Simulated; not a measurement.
# Ba2YCu3O7C, LDA: a self-consistent calculation at fixed positions

Program: an electronic-structure code (development build), plane waves with its own PAW datasets. The cell is a crystal's, with a point defect. It was generated, and needn't be a real material.

## Input

Lengths are in Å, energies in eV and positions fractional. Keys for the starting density, mixing and convergence are left out.

```yaml
crystal:
  lattice:
    - [3.887129, -0.009947, -0.038059]
    - [-0.010116, 3.896116, 0.018034]
    - [-0.116337, 0.054203, 11.626467]
  atoms:
    - { symbol: Ba, position: [0.493137, 0.488652, 0.190953] }
    - { symbol: Ba, position: [0.562489, 0.532847, 0.790102] }
    - { symbol: "Y", position: [0.50965, 0.524381, 0.49664] }
    - { symbol: Cu, position: [0.981648, 0.953736, 0.003506] }
    - { symbol: Cu, position: [0.99046, 0.036639, 0.3598] }
    - { symbol: Cu, position: [0.076179, 0.974858, 0.651745] }
    - { symbol: O, position: [0.007953, 0.974707, 0.168204] }
    - { symbol: O, position: [0.993962, 0.034108, 0.83583] }
    - { symbol: O, position: [0.476182, 0.974218, 0.354297] }
    - { symbol: O, position: [0.540266, 0.997765, 0.633074] }
    - { symbol: O, position: [0.992386, 0.461491, 0.384859] }
    - { symbol: O, position: [0.953211, 0.503843, 0.6297] }
    - { symbol: O, position: [0.011647, 0.566749, 0.014522] }
    - { symbol: C, position: [0.47783, 0.993386, 0.00616] }
kpoints:
  mp_grid: { grid: [5, 5, 2], shift: [0.0, 0.0, 0.5] }
magnetization:
  spin_polarized: false
scf:
  occupations: { method: fermi_dirac }
  lower_state_search: "off"
hamiltonian:
  pseudopotentials: { kind: paw }
  xc: lda
basis:
  ecutwfc: 420
```

## Result

- Free energy: -39099.1445 eV per cell, -2792.7960 eV per atom (its zero depends on the PAW datasets)
- Energy extrapolated to zero smearing: -39099.0326 eV per cell
- Valence electrons: 134
- k-points at the start of the run: 25
- Spin: not polarised

Electrons near each atom are the smooth valence density's integral over a sphere (radii in Å: Ba 1.40, Y 1.40, Cu 1.40, O 0.95, C 1.06). The spheres may overlap, only waves up to 11 Å⁻¹ are summed, and the values aren't ionic charges.

| Atom | Electrons |
|---|---|
| Ba 1 | 7.44 |
| Ba 2 | 7.50 |
| Y 3 | 8.92 |
| Cu 4 | 20.78 |
| Cu 5 | 19.61 |
| Cu 6 | 19.26 |
| O 7 | 5.54 |
| O 8 | 5.54 |
| O 9 | 5.64 |
| O 10 | 5.67 |
| O 11 | 5.75 |
| O 12 | 5.66 |
| O 13 | 5.81 |
| C 14 | 3.32 |

Long-wave Fourier components of the smooth valence density, as its integral over the cell times exp(-iG·r), in electrons:

| h k l | d, Å | Re | Im |
|---|---|---|---|
| 0 0 1 | 11.624 | -9.03 | -0.14 |
| 0 0 2 | 5.812 | 6.83 | -2.49 |
| 0 1 0 | 3.896 | 37.8 | 6.81 |
| 1 0 0 | 3.886 | 41.6 | -0.99 |
| 0 0 3 | 3.875 | 43.2 | -7.29 |
| 1 0 -1 | 3.708 | 5.73 | 3.67 |
| 0 1 1 | 3.704 | -0.91 | 6.80 |
| 0 1 -1 | 3.684 | 7.94 | 6.48 |
| 1 0 1 | 3.664 | 9.38 | 2.39 |
| 1 0 -2 | 3.261 | 13.2 | 0.53 |
| 0 1 2 | 3.250 | 6.50 | 7.06 |
| 0 1 -2 | 3.223 | -8.64 | 5.27 |
| 1 0 2 | 3.202 | 1.86 | 4.13 |
| 0 0 4 | 2.906 | -18.2 | 1.90 |

This state isn't known to be the ground state.
